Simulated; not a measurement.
# Al2Ru2Bi2YIO4, revPBE: a self-consistent calculation at fixed positions

Program: an electronic-structure code (development build), plane waves with its own PAW datasets. The cell is a stack of two films. It was generated, and needn't be a real material.

## Input

Lengths are in Å, energies in eV and positions fractional. Keys for the starting density, mixing and convergence are left out.

```yaml
crystal:
  lattice:
    - [3.400512, -0.000886, 0.005186]
    - [-0.000886, 3.399112, 0.005577]
    - [0.026777, 0.028792, 17.49838]
  atoms:
    - { symbol: Al, position: [0.673241, 0.594354, 0.090003] }
    - { symbol: Al, position: [0.671774, 0.651678, 0.216932] }
    - { symbol: Ru, position: [0.123192, 0.102311, 0.014786] }
    - { symbol: Ru, position: [0.121684, 0.07331, 0.153679] }
    - { symbol: Bi, position: [0.713043, 0.510777, 0.357335] }
    - { symbol: Bi, position: [0.684797, 0.498641, 0.7075] }
    - { symbol: "Y", position: [0.150251, 0.06304, 0.534521] }
    - { symbol: I, position: [0.204258, 0.119548, 0.888359] }
    - { symbol: O, position: [0.75753, 0.021293, 0.452354] }
    - { symbol: O, position: [0.182277, 0.652154, 0.438517] }
    - { symbol: O, position: [0.676459, 0.101747, 0.619684] }
    - { symbol: O, position: [0.168063, 0.603478, 0.640511] }
kpoints:
  mp_grid: { grid: [5, 5, 1], shift: [0.0, 0.0, 0.0] }
magnetization:
  spin_polarized: false
scf:
  occupations: { method: fermi_dirac }
  lower_state_search: "off"
hamiltonian:
  pseudopotentials: { kind: paw }
  xc: revpbe
basis:
  ecutwfc: 420
```

## Result

- Free energy: -51303.8135 eV per cell, -4275.3178 eV per atom (its zero depends on the PAW datasets)
- Energy extrapolated to zero smearing: -51303.6964 eV per cell
- Valence electrons: 120
- k-points at the start of the run: 13
- Spin: not polarised

Electrons near each atom are the smooth valence density's integral over a sphere (radii in Å: Al 1.40, Ru 1.40, Bi 1.40, Y 1.40, I 1.40, O 0.95). The spheres may overlap, only waves up to 11 Å⁻¹ are summed, and the values aren't ionic charges.

| Atom | Electrons |
|---|---|
| Al 1 | 2.52 |
| Al 2 | 2.55 |
| Ru 3 | 15.45 |
| Ru 4 | 15.40 |
| Bi 5 | 12.86 |
| Bi 6 | 13.04 |
| Y 7 | 9.32 |
| I 8 | 15.35 |
| O 9 | 5.74 |
| O 10 | 5.66 |
| O 11 | 5.78 |
| O 12 | 5.76 |

Long-wave Fourier components of the smooth valence density, as its integral over the cell times exp(-iG·r), in electrons:

| h k l | d, Å | Re | Im |
|---|---|---|---|
| 0 0 1 | 17.498 | -2.39 | 1.68 |
| 0 0 2 | 8.749 | 13.4 | -6.45 |
| 0 0 3 | 5.833 | 6.76 | -6.10 |
| 0 0 4 | 4.375 | -17.8 | 18.6 |
| 0 0 5 | 3.500 | -2.37 | 0.49 |
| 1 0 0 | 3.401 | 18.3 | -11.7 |
| 0 1 0 | 3.399 | 15.4 | -16.3 |
| 1 0 1 | 3.340 | 11.9 | -28.5 |
| 0 1 1 | 3.339 | 22.4 | -18.7 |
| 1 0 -1 | 3.336 | 9.62 | -16.5 |
| 0 1 -1 | 3.335 | 15.9 | -11.1 |
| 1 0 2 | 3.173 | 9.85 | -22.4 |
| 0 1 2 | 3.172 | 21.3 | -13.9 |
| 1 0 -2 | 3.166 | 14.9 | -11.8 |

This state isn't known to be the ground state.
